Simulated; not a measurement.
# F6PtMn, PBE +U: a self-consistent calculation at fixed positions

Program: an electronic-structure code (development build), plane waves with its own PAW datasets. The cell matches entry 1536610 of the Crystallography Open Database, at 1.018 times its volume per atom.

## Input

Lengths are in Å, energies in eV and positions fractional. Keys for the starting density, mixing and convergence are left out.

```yaml
crystal:
  lattice:
    - [5.120133, 0.0, 0.0]
    - [-2.560067, 4.434166, 0.0]
    - [0.0, -2.956107, 4.771411]
  atoms:
    - { symbol: F, position: [0.239, 0.888, 0.76] }
    - { symbol: F, position: [0.872, 0.111, 0.76] }
    - { symbol: F, position: [0.649, 0.521, 0.76] }
    - { symbol: F, position: [0.761, 0.112, 0.24] }
    - { symbol: F, position: [0.128, 0.889, 0.24] }
    - { symbol: F, position: [0.351, 0.479, 0.24] }
    - { symbol: Pt, position: [0.0, 0.0, 0.0] }
    - { symbol: Mn, position: [0.5, 0.0, 0.5] }
kpoints:
  mp_grid: { grid: [4, 5, 4], shift: [0.0, 0.5, 0.0] }
magnetization:
  spin_polarized: true
scf:
  occupations: { method: fermi_dirac }
hamiltonian:
  pseudopotentials: { kind: paw }
  xc: pbe
  hubbard:
    projectors: atomic
    sites: [{ species: Mn, l: d, u_eff: 1.91 }]
    double_counting: amf
basis:
  ecutwfc: 420
```

## Result

- Free energy: -21269.2982 eV per cell, -2658.6623 eV per atom (its zero depends on the PAW datasets)
- Energy extrapolated to zero smearing: -21269.2977 eV per cell
- Valence electrons: 75
- k-points at the start of the run: 42
- Spin: collinear
- Total spin moment of the cell: about 5.0 μB

Electrons near each atom are the smooth valence density's integral over a sphere (radii in Å: F 0.96, Pt 1.40, Mn 1.40). The spheres may overlap, only waves up to 11 Å⁻¹ are summed, and the values aren't ionic charges. The spin moments are the program's own, from other spheres that don't overlap.

| Atom | Electrons | Spin moment, μB |
|---|---|---|
| F 1 | 6.76 | 0.04 |
| F 2 | 6.76 | 0.04 |
| F 3 | 6.76 | 0.04 |
| F 4 | 6.76 | 0.04 |
| F 5 | 6.76 | 0.04 |
| F 6 | 6.76 | 0.04 |
| Pt 7 | 17.89 | 0.13 |
| Mn 8 | 14.24 | 4.01 |

Eigenvalues of the Hubbard occupation matrices (spin up; spin down):

- Mn 8 3d: 0.95 0.95 1.00 1.00 1.00; 0.07 0.07 0.08 0.17 0.17

Long-wave Fourier components of the smooth valence density, as its integral over the cell times exp(-iG·r), in electrons:

| h k l | d, Å | Re | Im |
|---|---|---|---|
| 0 0 1 | 4.771 | 4.12 | 0.00 |
| 0 1 -1 | 4.236 | 3.50 | 0.00 |
| 1 0 0 | 4.236 | 3.50 | 0.00 |
| 1 -1 0 | 4.236 | 3.50 | 0.00 |
| 0 1 0 | 3.769 | 30.3 | 0.00 |
| 1 -1 1 | 3.769 | 30.3 | 0.00 |
| 1 0 -1 | 3.769 | 30.3 | 0.00 |
| 1 0 1 | 2.785 | 14.3 | 0.00 |
| 1 -1 -1 | 2.785 | 14.3 | 0.00 |
| 0 1 -2 | 2.785 | 14.3 | 0.00 |
| 1 1 -1 | 2.560 | 5.09 | 0.00 |
| 1 -2 1 | 2.560 | 5.09 | 0.00 |
| 2 -1 0 | 2.560 | 5.09 | 0.00 |
| 1 0 -2 | 2.405 | -1.46 | 0.00 |

This state isn't known to be the ground state.
